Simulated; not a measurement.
# Pt2ZnCdC2HgO2S2, r2SCAN: a self-consistent calculation at fixed positions

Program: an electronic-structure code (development build), plane waves with its own PAW datasets. The cell is a stack of two films. It was generated, and needn't be a real material.

## Input

Lengths are in Å, energies in eV and positions fractional. Keys for the starting density, mixing and convergence are left out.

```yaml
crystal:
  lattice:
    - [6.772002, -0.034422, 0.013524]
    - [-0.017464, 3.42517, -0.000125]
    - [0.018334, -0.000335, 9.162449]
  atoms:
    - { symbol: Pt, position: [0.745468, 0.510759, 0.209069] }
    - { symbol: Pt, position: [0.280199, 0.497896, 0.211868] }
    - { symbol: Zn, position: [0.505951, 0.007403, 0.069522] }
    - { symbol: Cd, position: [0.003325, 0.024571, 0.073811] }
    - { symbol: C, position: [0.617841, 0.851681, 0.563664] }
    - { symbol: C, position: [0.050242, 0.324605, 0.53151] }
    - { symbol: Hg, position: [0.897652, 0.331553, 0.871683] }
    - { symbol: O, position: [0.695134, 0.837808, 0.690682] }
    - { symbol: O, position: [0.996524, 0.364363, 0.405871] }
    - { symbol: S, position: [0.492873, 0.854822, 0.389356] }
    - { symbol: S, position: [0.190655, 0.332963, 0.715671] }
kpoints:
  mp_grid: { grid: [3, 5, 2], shift: [0.5, 0.5, 0.5] }
magnetization:
  spin_polarized: false
scf:
  occupations: { method: fermi_dirac }
  lower_state_search: "off"
hamiltonian:
  pseudopotentials: { kind: paw }
  xc: r2scan
basis:
  ecutwfc: 500
```

## Result

- Free energy: -53937.0608 eV per cell, -4903.3692 eV per atom (its zero depends on the PAW datasets)
- Energy extrapolated to zero smearing: -53936.9913 eV per cell
- Valence electrons: 120
- k-points at the start of the run: 15
- Spin: not polarised

Electrons near each atom are the smooth valence density's integral over a sphere (radii in Å: Pt 1.40, Zn 1.40, Cd 1.40, C 1.06, Hg 1.40, O 0.95, S 1.32). The spheres may overlap, only waves up to 11 Å⁻¹ are summed, and the values aren't ionic charges.

| Atom | Electrons |
|---|---|
| Pt 1 | 16.87 |
| Pt 2 | 16.90 |
| Zn 3 | 11.07 |
| Cd 4 | 19.09 |
| C 5 | 4.25 |
| C 6 | 4.41 |
| Hg 7 | 18.82 |
| O 8 | 5.80 |
| O 9 | 5.87 |
| S 10 | 5.40 |
| S 11 | 5.22 |

Long-wave Fourier components of the smooth valence density, as its integral over the cell times exp(-iG·r), in electrons:

| h k l | d, Å | Re | Im |
|---|---|---|---|
| 0 0 1 | 9.162 | 29.5 | -26.5 |
| 1 0 0 | 6.772 | 19.3 | 12.9 |
| 1 0 1 | 5.456 | 4.92 | 14.9 |
| 1 0 -1 | 5.435 | 21.7 | -3.72 |
| 0 0 2 | 4.581 | -9.57 | -18.6 |
| 1 0 2 | 3.801 | 1.72 | 9.95 |
| 1 0 -2 | 3.787 | 13.0 | -10.3 |
| 0 1 0 | 3.425 | -7.56 | -13.9 |
| 2 0 0 | 3.386 | 7.87 | 7.29 |
| 0 1 -1 | 3.208 | 4.54 | -19.1 |
| 0 1 1 | 3.208 | 16.0 | 0.00 |
| 2 0 1 | 3.180 | 11.0 | 18.1 |
| 2 0 -1 | 3.172 | 11.3 | 7.74 |
| 1 -1 0 | 3.069 | -3.65 | 21.7 |

This state isn't known to be the ground state.
